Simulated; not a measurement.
# GeCr, PBE: a self-consistent calculation at fixed positions

Program: an electronic-structure code (development build), plane waves with its own PAW datasets. The system is an isolated atom, molecule or cluster in a periodic box.

## Input

Lengths are in Å, energies in eV and positions fractional. Keys for the starting density, mixing and convergence are left out.

```yaml
crystal:
  lattice:
    - [10.692917, 0.0, 0.0]
    - [0.0, 8.242635, 0.0]
    - [0.0, 0.0, 6.605358]
  atoms:
    - { symbol: Ge, position: [0.692561, 0.259242, 0.994512] }
    - { symbol: Cr, position: [0.891469, 0.502881, 0.092093] }
kpoints:
  mp_grid: { grid: [1, 1, 1], shift: [0.0, 0.0, 0.0] }
magnetization:
  spin_polarized: false
scf:
  occupations: { method: fermi_dirac }
  lower_state_search: "off"
hamiltonian:
  pseudopotentials: { kind: paw }
  xc: pbe
basis:
  ecutwfc: 420
```

## Result

- Free energy: -7662.8525 eV per cell, -3831.4263 eV per atom (its zero depends on the PAW datasets)
- Energy extrapolated to zero smearing: -7662.5520 eV per cell
- Valence electrons: 28
- k-points at the start of the run: 1
- Spin: not polarised

Electrons near each atom are the smooth valence density's integral over a sphere (radii in Å: Ge 1.40, Cr 1.40). The spheres may overlap, only waves up to 11 Å⁻¹ are summed, and the values aren't ionic charges.

| Atom | Electrons |
|---|---|
| Ge 1 | 12.34 |
| Cr 2 | 12.62 |

Long-wave Fourier components of the smooth valence density, as its integral over the cell times exp(-iG·r), in electrons:

| h k l | d, Å | Re | Im |
|---|---|---|---|
| 1 0 0 | 10.693 | 5.64 | 21.1 |
| 0 1 0 | 8.243 | -13.8 | -13.0 |
| 0 0 1 | 6.605 | 23.2 | -6.40 |
| 1 1 0 | 6.528 | 2.27 | -4.22 |
| 1 -1 0 | 6.528 | -21.1 | -13.2 |
| 1 0 1 | 5.620 | 7.35 | 12.7 |
| 1 0 -1 | 5.620 | -0.27 | 23.2 |
| 2 0 0 | 5.346 | -6.74 | 3.85 |
| 0 1 1 | 5.154 | -10.2 | -5.43 |
| 0 1 -1 | 5.154 | -11.1 | -18.3 |
| 1 1 1 | 4.643 | -0.47 | 2.58 |
| 1 1 -1 | 4.643 | 7.62 | -7.83 |
| 1 -1 1 | 4.643 | -21.8 | -6.50 |
| 1 -1 -1 | 4.643 | -14.1 | -15.3 |

This state isn't known to be the ground state.
